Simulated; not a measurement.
# Sr4H4I4, a composed functional: a self-consistent calculation at fixed positions

Program: an electronic-structure code (development build), plane waves with its own PAW datasets. The cell is strained, with displaced atoms. It was generated, and needn't be a real material.

## Input

Lengths are in Å, energies in eV and positions fractional. Keys for the starting density, mixing and convergence are left out.

```yaml
crystal:
  lattice:
    - [8.59499, -0.001042, -0.022204]
    - [-0.000521, 4.385788, -0.032864]
    - [4.276033, -0.064054, 8.365452]
  atoms:
    - { symbol: Sr, position: [0.430436, 0.478944, 0.175377] }
    - { symbol: Sr, position: [0.866817, 0.480588, 0.187532] }
    - { symbol: Sr, position: [0.397994, 0.045965, 0.785944] }
    - { symbol: Sr, position: [0.880504, 0.97305, 0.768294] }
    - { symbol: H, position: [0.050149, 0.963258, 0.979078] }
    - { symbol: H, position: [0.477296, 0.014621, 0.011348] }
    - { symbol: H, position: [0.259242, 0.553155, 0.002259] }
    - { symbol: H, position: [0.742885, 0.508802, 0.985162] }
    - { symbol: I, position: [0.154257, 0.521775, 0.66625] }
    - { symbol: I, position: [0.664234, 0.492909, 0.678566] }
    - { symbol: I, position: [0.055509, 0.997824, 0.352559] }
    - { symbol: I, position: [0.610134, 0.027646, 0.322481] }
kpoints:
  mp_grid: { grid: [3, 4, 2], shift: [0.0, 0.5, 0.5] }
magnetization:
  spin_polarized: false
scf:
  occupations: { method: fermi_dirac }
  lower_state_search: "off"
hamiltonian:
  pseudopotentials: { kind: paw }
  xc: { exchange: { pbe: 0.57, rpbe: 0.43 }, correlation: pbe }
basis:
  ecutwfc: 420
```

## Result

- Free energy: -44330.1207 eV per cell, -3694.1767 eV per atom (its zero depends on the PAW datasets)
- Energy extrapolated to zero smearing: -44330.1207 eV per cell
- Valence electrons: 112
- k-points at the start of the run: 12
- Spin: not polarised

Electrons near each atom are the smooth valence density's integral over a sphere (radii in Å: Sr 1.40, H 0.66, I 1.40). The spheres may overlap, only waves up to 11 Å⁻¹ are summed, and the values aren't ionic charges.

| Atom | Electrons |
|---|---|
| Sr 1 | 7.98 |
| Sr 2 | 8.05 |
| Sr 3 | 8.05 |
| Sr 4 | 8.05 |
| H 5 | 0.59 |
| H 6 | 0.62 |
| H 7 | 0.59 |
| H 8 | 0.63 |
| I 9 | 15.21 |
| I 10 | 15.26 |
| I 11 | 15.15 |
| I 12 | 15.26 |

Long-wave Fourier components of the smooth valence density, as its integral over the cell times exp(-iG·r), in electrons:

| h k l | d, Å | Re | Im |
|---|---|---|---|
| 0 0 1 | 8.376 | -16.7 | 2.54 |
| 1 0 0 | 7.663 | 0.85 | 7.99 |
| 1 0 1 | 7.631 | -1.34 | 0.08 |
| 1 0 -1 | 4.694 | -10.5 | -1.30 |
| 1 0 2 | 4.671 | 2.56 | -5.27 |
| 0 1 0 | 4.385 | -0.26 | -2.82 |
| 2 0 1 | 4.298 | 0.49 | 7.68 |
| 0 0 2 | 4.188 | -41.8 | -3.82 |
| 0 1 -1 | 3.909 | -0.72 | 20.0 |
| 0 1 1 | 3.861 | -7.68 | -20.3 |
| 2 0 0 | 3.832 | 6.56 | -20.3 |
| 1 1 0 | 3.817 | 4.87 | 6.85 |
| 2 0 2 | 3.816 | 0.67 | 21.2 |
| 1 -1 1 | 3.814 | 3.14 | -2.73 |

This state isn't known to be the ground state.
